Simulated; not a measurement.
# BrI2NLi6, BLYP: a self-consistent calculation at fixed positions

Program: an electronic-structure code (development build), plane waves with its own PAW datasets. The cell matches entry 4004106 of the Crystallography Open Database, at 1.000 times its volume per atom.

## Input

Lengths are in Å, energies in eV and positions fractional. Keys for the starting density, mixing and convergence are left out.

```yaml
crystal:
  lattice:
    - [0.0, 4.630799, 4.630799]
    - [4.630799, 0.0, 4.630799]
    - [4.630799, 4.630799, 0.0]
  atoms:
    - { symbol: Br, position: [0.0, 0.0, 0.0] }
    - { symbol: I, position: [0.75, 0.75, 0.75] }
    - { symbol: I, position: [0.25, 0.25, 0.25] }
    - { symbol: "N", position: [0.5, 0.5, 0.5] }
    - { symbol: Li, position: [0.6834, 0.3166, 0.6834] }
    - { symbol: Li, position: [0.6834, 0.3166, 0.3166] }
    - { symbol: Li, position: [0.3166, 0.6834, 0.3166] }
    - { symbol: Li, position: [0.3166, 0.6834, 0.6834] }
    - { symbol: Li, position: [0.6834, 0.6834, 0.3166] }
    - { symbol: Li, position: [0.3166, 0.3166, 0.6834] }
kpoints:
  mp_grid: { grid: [4, 4, 4], shift: [0.0, 0.0, 0.0] }
magnetization:
  spin_polarized: false
scf:
  occupations: { method: fermi_dirac }
  lower_state_search: "off"
hamiltonian:
  pseudopotentials: { kind: paw }
  xc: blyp
basis:
  ecutwfc: 420
```

## Result

- Free energy: -19480.5731 eV per cell, -1948.0573 eV per atom (its zero depends on the PAW datasets)
- Energy extrapolated to zero smearing: -19480.5731 eV per cell
- Valence electrons: 64
- k-points at the start of the run: 8
- Spin: not polarised

Electrons near each atom are the smooth valence density's integral over a sphere (radii in Å: Br 1.40, I 1.40, N 1.02, Li 1.40). The spheres may overlap, only waves up to 11 Å⁻¹ are summed, and the values aren't ionic charges.

| Atom | Electrons |
|---|---|
| Br 1 | 6.13 |
| I 2 | 15.14 |
| I 3 | 15.14 |
| N 4 | 5.18 |
| Li 5 | 3.48 |
| Li 6 | 3.48 |
| Li 7 | 3.48 |
| Li 8 | 3.48 |
| Li 9 | 3.48 |
| Li 10 | 3.48 |

Long-wave Fourier components of the smooth valence density, as its integral over the cell times exp(-iG·r), in electrons:

| h k l | d, Å | Re | Im |
|---|---|---|---|
| 0 0 1 | 5.347 | -5.33 | 0.00 |
| 0 1 0 | 5.347 | -5.33 | 0.00 |
| 1 0 0 | 5.347 | -5.33 | 0.00 |
| 1 1 1 | 5.347 | -5.33 | 0.00 |
| 0 1 1 | 4.631 | -11.1 | 0.00 |
| 1 0 1 | 4.631 | -11.1 | 0.00 |
| 1 1 0 | 4.631 | -11.1 | 0.00 |
| 0 1 -1 | 3.275 | 28.1 | 0.00 |
| 1 0 -1 | 3.275 | 28.1 | 0.00 |
| 1 1 2 | 3.275 | 28.1 | 0.00 |
| 1 2 1 | 3.275 | 28.1 | 0.00 |
| 1 -1 0 | 3.275 | 28.1 | 0.00 |
| 2 1 1 | 3.275 | 28.1 | 0.00 |
| 0 1 2 | 2.792 | -0.56 | 0.00 |

This state isn't known to be the ground state.
